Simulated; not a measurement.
# Zr2O3Ni, a composed functional: a self-consistent calculation at fixed positions

Program: an electronic-structure code (development build), plane waves with its own PAW datasets. The cell is a known structure type with other elements put in, then strained and with its atoms displaced. It was generated, and needn't be a real material.

## Input

Lengths are in Å, energies in eV and positions fractional. Keys for the starting density, mixing and convergence are left out.

```yaml
crystal:
  lattice:
    - [2.212805, 2.167618, 0.0205]
    - [2.17026, -2.126092, 0.028179]
    - [1.27803, 0.029908, -9.844481]
  atoms:
    - { symbol: Zr, position: [0.470816, 0.434342, 0.708547] }
    - { symbol: Zr, position: [0.575452, 0.568205, 0.26653] }
    - { symbol: O, position: [0.030754, 0.044393, 0.669426] }
    - { symbol: O, position: [0.952059, 0.032894, 0.340764] }
    - { symbol: Ni, position: [0.974533, 0.906106, 0.507763], spin: 2.0 }
    - { symbol: O, position: [0.424718, 0.565368, 0.499838] }
kpoints:
  mp_grid: { grid: [6, 6, 2], shift: [0, 0, 0] }
magnetization:
  spin_polarized: true
scf:
  occupations: { method: fermi_dirac }
hamiltonian:
  pseudopotentials: { kind: paw }
  xc:
    exchange: pbe
    correlation: pbe
    exx: [{ coeff: 0.339, omega: 1.035 }, { coeff: 0.085 }]
basis:
  ecutwfc: 420
```

## Result

- Free energy: -15910.6816 eV per cell, -2651.7803 eV per atom (its zero depends on the PAW datasets)
- Energy extrapolated to zero smearing: -15910.6556 eV per cell
- Valence electrons: 60
- k-points at the start of the run: 40
- Spin: collinear
- Total spin moment of the cell: about 1.2 μB

Electrons near each atom are the smooth valence density's integral over a sphere (radii in Å: Zr 1.40, O 0.95, Ni 1.38). The spheres may overlap, only waves up to 11 Å⁻¹ are summed, and the values aren't ionic charges. The spin moments are the program's own, from other spheres that don't overlap.

| Atom | Electrons | Spin moment, μB |
|---|---|---|
| Zr 1 | 10.62 | 0.14 |
| Zr 2 | 10.21 | -0.32 |
| O 3 | 6.01 | 0.06 |
| O 4 | 5.95 | 0.00 |
| Ni 5 | 19.77 | 1.30 |
| O 6 | 5.90 | 0.20 |

Long-wave Fourier components of the smooth valence density, as its integral over the cell times exp(-iG·r), in electrons:

| h k l | d, Å | Re | Im |
|---|---|---|---|
| 0 0 1 | 9.858 | -33.2 | 0.70 |
| 0 0 2 | 4.929 | -0.06 | -3.83 |
| 0 0 3 | 3.286 | -2.46 | 2.78 |
| 1 0 0 | 3.086 | 6.93 | 2.24 |
| 0 1 0 | 3.028 | 5.16 | 7.31 |
| 1 0 1 | 3.020 | -6.18 | -0.06 |
| 0 1 1 | 2.961 | -4.94 | -7.02 |
| 1 0 -1 | 2.875 | -16.7 | -0.86 |
| 0 1 -1 | 2.832 | -13.6 | -8.39 |
| 1 0 2 | 2.723 | 11.5 | -0.98 |
| 0 1 2 | 2.676 | 10.4 | 10.0 |
| 1 0 -2 | 2.519 | 15.7 | -1.68 |
| 0 1 -2 | 2.494 | 11.7 | 8.42 |
| 0 0 4 | 2.465 | 18.4 | 0.37 |

This state isn't known to be the ground state.
